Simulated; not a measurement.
# F6VHf, r2SCAN +U: a self-consistent calculation at fixed positions

Program: an electronic-structure code (development build), plane waves with its own PAW datasets. The cell matches entry 1532184 of the Crystallography Open Database, at 1.023 times its volume per atom.

## Input

Lengths are in Å, energies in eV and positions fractional. Keys for the starting density, mixing and convergence are left out.

```yaml
crystal:
  lattice:
    - [0.0, 4.05134724, 4.05134724]
    - [4.05134724, 0.0, 4.05134724]
    - [4.05134724, 4.05134724, 0.0]
  atoms:
    - { symbol: F, position: [0.24491, 0.24491, 0.75509] }
    - { symbol: F, position: [0.75509, 0.75509, 0.24491] }
    - { symbol: F, position: [0.75509, 0.24491, 0.24491] }
    - { symbol: F, position: [0.24491, 0.75509, 0.75509] }
    - { symbol: F, position: [0.24491, 0.75509, 0.24491] }
    - { symbol: F, position: [0.75509, 0.24491, 0.75509] }
    - { symbol: V, position: [0.5, 0.5, 0.5], spin: -0.3 }
    - { symbol: Hf, position: [0.0, 0.0, 0.0] }
kpoints:
  mp_grid: { grid: [4, 4, 4], shift: [0.0, 0.0, 0.0] }
magnetization:
  spin_polarized: true
scf:
  occupations: { method: gaussian, width: 0.2298 }
  lower_state_search: "off"
hamiltonian:
  pseudopotentials: { kind: paw }
  xc: r2scan
  hubbard:
    projectors: all-electron-ortho-atomic
    sites: [{ species: V, l: d, u_eff: 1.02 }]
basis:
  ecutwfc: 500
```

## Result

- Free energy: -23520.5034 eV per cell, -2940.0629 eV per atom (its zero depends on the PAW datasets)
- Valence electrons: 81
- Spin: collinear
- Total spin moment of the cell: about -3.0 μB

Electrons near each atom are the smooth valence density's integral over a sphere (radii in Å: F 0.96, V 1.40, Hf 1.40). The spheres may overlap, only waves up to 11 Å⁻¹ are summed, and the values aren't ionic charges. The spin moments are the program's own, from other spheres that don't overlap.

| Atom | Electrons | Spin moment, μB |
|---|---|---|
| F 1 | 6.80 | -0.01 |
| F 2 | 6.80 | -0.01 |
| F 3 | 6.80 | -0.01 |
| F 4 | 6.80 | -0.01 |
| F 5 | 6.80 | -0.01 |
| F 6 | 6.80 | -0.01 |
| V 7 | 12.21 | -2.27 |
| Hf 8 | 24.56 | -0.01 |

Eigenvalues of the Hubbard occupation matrices (spin up; spin down):

- V 7 3d: 0.03 0.03 0.03 0.09 0.09; 0.10 0.10 0.99 0.99 0.99

Long-wave Fourier components of the smooth valence density, as its integral over the cell times exp(-iG·r), in electrons:

| h k l | d, Å | Re | Im |
|---|---|---|---|
| 0 0 1 | 4.678 | 12.0 | 0.00 |
| 0 1 0 | 4.678 | 12.0 | 0.00 |
| 1 0 0 | 4.678 | 12.0 | 0.00 |
| 1 1 1 | 4.678 | 12.0 | 0.00 |
| 0 1 1 | 4.051 | 42.3 | 0.00 |
| 1 0 1 | 4.051 | 42.3 | 0.00 |
| 1 1 0 | 4.051 | 42.3 | 0.00 |
| 0 1 -1 | 2.865 | 14.2 | 0.00 |
| 1 0 -1 | 2.865 | 14.2 | 0.00 |
| 1 1 2 | 2.865 | 14.2 | 0.00 |
| 1 -1 0 | 2.865 | 14.2 | 0.00 |
| 1 2 1 | 2.865 | 14.2 | 0.00 |
| 2 1 1 | 2.865 | 14.2 | 0.00 |
| 0 1 2 | 2.443 | 7.44 | 0.00 |

This state isn't known to be the ground state.
